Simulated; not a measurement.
# CeHgN3O6, r2SCAN: a self-consistent calculation at fixed positions

Program: an electronic-structure code (development build), plane waves with its own PAW datasets. The cell is a known structure type with other elements put in, at an estimated volume. It was generated, and needn't be a real material.

## Input

Lengths are in Å, energies in eV and positions fractional. Keys for the starting density, mixing and convergence are left out.

```yaml
crystal:
  lattice:
    - [5.23928, 0.0, 0.0]
    - [0.0, 5.23928, 0.0]
    - [0.0, 0.0, 5.23928]
  atoms:
    - { symbol: Ce, position: [0.0, 0.0, 0.0] }
    - { symbol: Hg, position: [0.5, 0.5, 0.5] }
    - { symbol: "N", position: [0.0, 0.5, 0.5] }
    - { symbol: "N", position: [0.5, 0.0, 0.5] }
    - { symbol: "N", position: [0.5, 0.5, 0.0] }
    - { symbol: O, position: [0.0, 0.24, 0.5] }
    - { symbol: O, position: [0.0, 0.76, 0.5] }
    - { symbol: O, position: [0.5, 0.0, 0.24] }
    - { symbol: O, position: [0.5, 0.0, 0.76] }
    - { symbol: O, position: [0.24, 0.5, 0.0] }
    - { symbol: O, position: [0.76, 0.5, 0.0] }
kpoints:
  mp_grid: { grid: [4, 4, 4], shift: [0.0, 0.0, 0.0] }
magnetization:
  spin_polarized: false
scf:
  occupations: { method: fermi_dirac }
  lower_state_search: standard
hamiltonian:
  pseudopotentials: { kind: paw }
  xc: r2scan
basis:
  ecutwfc: 500
```

## Result

- Free energy: -24961.4887 eV per cell, -2269.2262 eV per atom (its zero depends on the PAW datasets)
- Energy extrapolated to zero smearing: -24961.2456 eV per cell
- Valence electrons: 83
- k-points at the start of the run: 11
- Spin: not polarised

Electrons near each atom are the smooth valence density's integral over a sphere (radii in Å: Ce 1.40, Hg 1.40, N 1.02, O 0.95). The spheres may overlap, only waves up to 11 Å⁻¹ are summed, and the values aren't ionic charges.

| Atom | Electrons |
|---|---|
| Ce 1 | 9.03 |
| Hg 2 | 18.56 |
| N 3 | 5.33 |
| N 4 | 5.33 |
| N 5 | 5.33 |
| O 6 | 5.69 |
| O 7 | 5.69 |
| O 8 | 5.69 |
| O 9 | 5.69 |
| O 10 | 5.69 |
| O 11 | 5.69 |

Long-wave Fourier components of the smooth valence density, as its integral over the cell times exp(-iG·r), in electrons:

| h k l | d, Å | Re | Im |
|---|---|---|---|
| 0 0 1 | 5.239 | -12.3 | 0.00 |
| 0 1 0 | 5.239 | -12.3 | 0.00 |
| 1 0 0 | 5.239 | -12.3 | 0.00 |
| 0 1 1 | 3.705 | 7.20 | 0.00 |
| 0 1 -1 | 3.705 | 7.20 | 0.00 |
| 1 0 1 | 3.705 | 7.20 | 0.00 |
| 1 0 -1 | 3.705 | 7.20 | 0.00 |
| 1 1 0 | 3.705 | 7.20 | 0.00 |
| 1 -1 0 | 3.705 | 7.20 | 0.00 |
| 1 1 1 | 3.025 | -0.32 | 0.00 |
| 1 1 -1 | 3.025 | -0.32 | 0.00 |
| 1 -1 1 | 3.025 | -0.32 | 0.00 |
| 1 -1 -1 | 3.025 | -0.32 | 0.00 |
| 0 0 2 | 2.620 | 30.6 | 0.00 |

This state isn't known to be the ground state.
